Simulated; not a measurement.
# Bi4I4Te4, r2SCAN: a self-consistent calculation at fixed positions

Program: an electronic-structure code (development build), plane waves with its own PAW datasets. The cell is a known structure type with other elements put in, at an estimated volume. It was generated, and needn't be a real material.

## Input

Lengths are in Å, energies in eV and positions fractional. Keys for the starting density, mixing and convergence are left out.

```yaml
crystal:
  lattice:
    - [8.828851, 0.0, 0.0]
    - [0.0, 4.284633, 0.0]
    - [0.0, 0.0, 10.734677]
  atoms:
    - { symbol: Bi, position: [0.87147, 0.25, 0.37255] }
    - { symbol: Bi, position: [0.62853, 0.75, 0.87255] }
    - { symbol: Bi, position: [0.37147, 0.25, 0.12745] }
    - { symbol: Bi, position: [0.12853, 0.75, 0.62745] }
    - { symbol: I, position: [0.01489, 0.75, 0.17185] }
    - { symbol: I, position: [0.48511, 0.25, 0.67185] }
    - { symbol: I, position: [0.51489, 0.75, 0.32815] }
    - { symbol: I, position: [0.98511, 0.25, 0.82815] }
    - { symbol: Te, position: [0.1694, 0.25, 0.4485] }
    - { symbol: Te, position: [0.3306, 0.75, 0.9485] }
    - { symbol: Te, position: [0.6694, 0.25, 0.0515] }
    - { symbol: Te, position: [0.8306, 0.75, 0.5515] }
kpoints:
  mp_grid: { grid: [2, 4, 2], shift: [0.0, 0.5, 0.5] }
magnetization:
  spin_polarized: false
scf:
  occupations: { method: fermi_dirac, width: 0.0573 }
  lower_state_search: "off"
hamiltonian:
  pseudopotentials: { kind: paw }
  xc: r2scan
basis:
  ecutwfc: 500
```

## Result

- Free energy: -107738.8259 eV per cell, -8978.2355 eV per atom (its zero depends on the PAW datasets)
- Energy extrapolated to zero smearing: -107738.8259 eV per cell
- Valence electrons: 192
- k-points at the start of the run: 4
- Spin: not polarised

Electrons near each atom are the smooth valence density's integral over a sphere (radii in Å: Bi 1.40, I 1.40, Te 1.40). The spheres may overlap, only waves up to 11 Å⁻¹ are summed, and the values aren't ionic charges.

| Atom | Electrons |
|---|---|
| Bi 1 | 12.78 |
| Bi 2 | 12.78 |
| Bi 3 | 12.78 |
| Bi 4 | 12.78 |
| I 5 | 15.09 |
| I 6 | 15.09 |
| I 7 | 15.09 |
| I 8 | 15.09 |
| Te 9 | 14.20 |
| Te 10 | 14.20 |
| Te 11 | 14.20 |
| Te 12 | 14.20 |

Long-wave Fourier components of the smooth valence density, as the integral over the cell of the density times exp(-iG·r), in electrons:

| h k l | d, Å | Re | Im |
|---|---|---|---|
| 1 0 1 | 6.819 | -22.2 | 0.00 |
| 1 0 -1 | 6.819 | -22.2 | 0.00 |
| 0 0 2 | 5.367 | 9.08 | 0.00 |
| 1 0 2 | 4.586 | -9.50 | 0.00 |
| 1 0 -2 | 4.586 | 9.50 | 0.00 |
| 2 0 0 | 4.414 | 23.9 | 0.00 |
| 2 0 1 | 4.083 | 8.38 | 0.00 |
| 2 0 -1 | 4.083 | -8.38 | 0.00 |
| 0 1 1 | 3.979 | 0.40 | 0.00 |
| 0 1 -1 | 3.979 | -0.40 | 0.00 |
| 1 1 1 | 3.628 | 19.3 | 0.00 |
| 1 1 -1 | 3.628 | 19.3 | 0.00 |
| 1 -1 1 | 3.628 | -19.3 | 0.00 |
| 1 -1 -1 | 3.628 | -19.3 | 0.00 |

This state isn't known to be the ground state.
